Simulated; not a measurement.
# Co2O4H2, r2SCAN: a self-consistent calculation at fixed positions

Program: an electronic-structure code (development build), plane waves with its own PAW datasets. The cell is a known structure type with other elements put in, at an estimated volume. It was generated, and needn't be a real material.

## Input

Lengths are in Å, energies in eV and positions fractional. Keys for the starting density, mixing and convergence are left out.

```yaml
crystal:
  lattice:
    - [2.9243701, -1.68838569, 4.40206356]
    - [-1.46218555, 2.5325835, 0.0]
    - [2.9243701, 1.68838569, -4.40206356]
  atoms:
    - { symbol: Co, position: [0.0, 0.0, 0.0] }
    - { symbol: Co, position: [0.5, 0.0, 0.5] }
    - { symbol: O, position: [0.2, 0.2, 0.4] }
    - { symbol: O, position: [0.7, 0.2, 0.9] }
    - { symbol: O, position: [0.3182, 0.8182, 0.0909] }
    - { symbol: O, position: [0.8182, 0.8182, 0.5909] }
    - { symbol: H, position: [0.4736, 0.9736, 0.0132] }
    - { symbol: H, position: [0.9736, 0.9736, 0.5132] }
kpoints:
  mp_grid: { grid: [5, 7, 4], shift: [0.5, 0.5, 0.5] }
magnetization:
  spin_polarized: true
scf:
  occupations: { method: fermi_dirac }
hamiltonian:
  pseudopotentials: { kind: paw }
  xc: r2scan
basis:
  ecutwfc: 500
```

## Result

- Free energy: -12568.7188 eV per cell, -1571.0898 eV per atom (its zero depends on the PAW datasets)
- Energy extrapolated to zero smearing: -12568.7186 eV per cell
- Valence electrons: 60
- k-points at the start of the run: 70
- Spin: collinear, with every site's spin moment under 0.01 μB

Electrons near each atom are the smooth valence density's integral over a sphere (radii in Å: Co 1.39, O 0.95, H 0.66). The spheres may overlap, only waves up to 11 Å⁻¹ are summed, and the values aren't ionic charges.

| Atom | Electrons |
|---|---|
| Co 1 | 17.63 |
| Co 2 | 17.63 |
| O 3 | 5.73 |
| O 4 | 5.73 |
| O 5 | 5.87 |
| O 6 | 5.87 |
| H 7 | 0.94 |
| H 8 | 0.94 |

Long-wave Fourier components of the smooth valence density, as the integral over the cell of the density times exp(-iG·r), in electrons:

| h k l | d, Å | Re | Im |
|---|---|---|---|
| 1 0 -1 | 4.402 | 32.2 | -0.73 |
| 1 -1 -1 | 2.487 | 8.83 | 0.31 |
| 1 -1 1 | 2.487 | 8.83 | -0.31 |
| 1 0 1 | 2.487 | 8.83 | 0.31 |
| 0 1 0 | 2.365 | 27.9 | -0.16 |
| 2 -1 0 | 2.365 | 27.9 | -0.16 |
| 0 0 2 | 2.365 | 27.9 | 0.16 |
| 2 0 -2 | 2.201 | 9.07 | 2.39 |
| 2 -1 -2 | 2.010 | 10.9 | 1.31 |
| 0 1 -2 | 2.010 | 10.9 | 1.31 |
| 2 0 0 | 2.010 | 10.9 | 1.31 |
| 1 1 -1 | 1.828 | 27.4 | -1.75 |
| 3 -1 -1 | 1.828 | 27.4 | -1.75 |
| 1 0 -3 | 1.828 | 27.4 | -1.75 |

This state isn't known to be the ground state.
